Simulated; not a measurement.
# CH4, BLYP: a self-consistent calculation at fixed positions

Program: an electronic-structure code (development build), plane waves with its own PAW datasets. The system is an isolated atom, molecule or cluster in a periodic box.

## Input

Lengths are in Å, energies in eV and positions fractional. Keys for the starting density, mixing and convergence are left out.

```yaml
crystal:
  lattice:
    - [10.798487, 0.0, 0.0]
    - [0.0, 11.326798, 0.0]
    - [0.0, 0.0, 11.257898]
  atoms:
    - { symbol: C, position: [0.501127446, 0.495458263, 0.500656227] }
    - { symbol: H, position: [0.561612395, 0.500521065, 0.420497932] }
    - { symbol: H, position: [0.438387605, 0.582059924, 0.501346781] }
    - { symbol: H, position: [0.550493804, 0.491333579, 0.579502068] }
    - { symbol: H, position: [0.442713078, 0.417940076, 0.486956244] }
kpoints:
  mp_grid: { grid: [1, 1, 1], shift: [0.0, 0.0, 0.0] }
magnetization:
  spin_polarized: false
scf:
  occupations: { method: fermi_dirac }
  lower_state_search: "off"
hamiltonian:
  pseudopotentials: { kind: paw }
  xc: blyp
basis:
  ecutwfc: 420
```

## Result

- Free energy: -316.5428 eV per cell, -63.3086 eV per atom (its zero depends on the PAW datasets)
- Energy extrapolated to zero smearing: -316.5428 eV per cell
- Valence electrons: 8
- k-points at the start of the run: 1
- Spin: not polarised

Electrons near each atom are the smooth valence density's integral over a sphere (radii in Å: C 1.06, H 0.66). The spheres may overlap, only waves up to 11 Å⁻¹ are summed, and the values aren't ionic charges.

| Atom | Electrons |
|---|---|
| C 1 | 4.51 |
| H 2 | 0.85 |
| H 3 | 0.76 |
| H 4 | 0.94 |
| H 5 | 0.87 |

Long-wave Fourier components of the smooth valence density, as its integral over the cell times exp(-iG·r), in electrons:

| h k l | d, Å | Re | Im |
|---|---|---|---|
| 0 1 0 | 11.327 | -7.48 | -0.15 |
| 0 0 1 | 11.258 | -7.49 | -0.05 |
| 1 0 0 | 10.799 | -7.45 | -0.02 |
| 0 1 1 | 7.985 | 6.99 | 0.19 |
| 0 1 -1 | 7.985 | 7.01 | 0.10 |
| 1 1 0 | 7.816 | 7.00 | 0.09 |
| 1 -1 0 | 7.816 | 6.95 | -0.21 |
| 1 0 1 | 7.793 | 6.99 | 0.12 |
| 1 0 -1 | 7.793 | 6.97 | 0.04 |
| 1 1 1 | 6.420 | -6.56 | -0.15 |
| 1 1 -1 | 6.420 | -6.56 | -0.13 |
| 1 -1 1 | 6.420 | -6.53 | 0.09 |
| 1 -1 -1 | 6.420 | -6.49 | 0.19 |
| 0 2 0 | 5.663 | 6.13 | 0.28 |

This state isn't known to be the ground state.
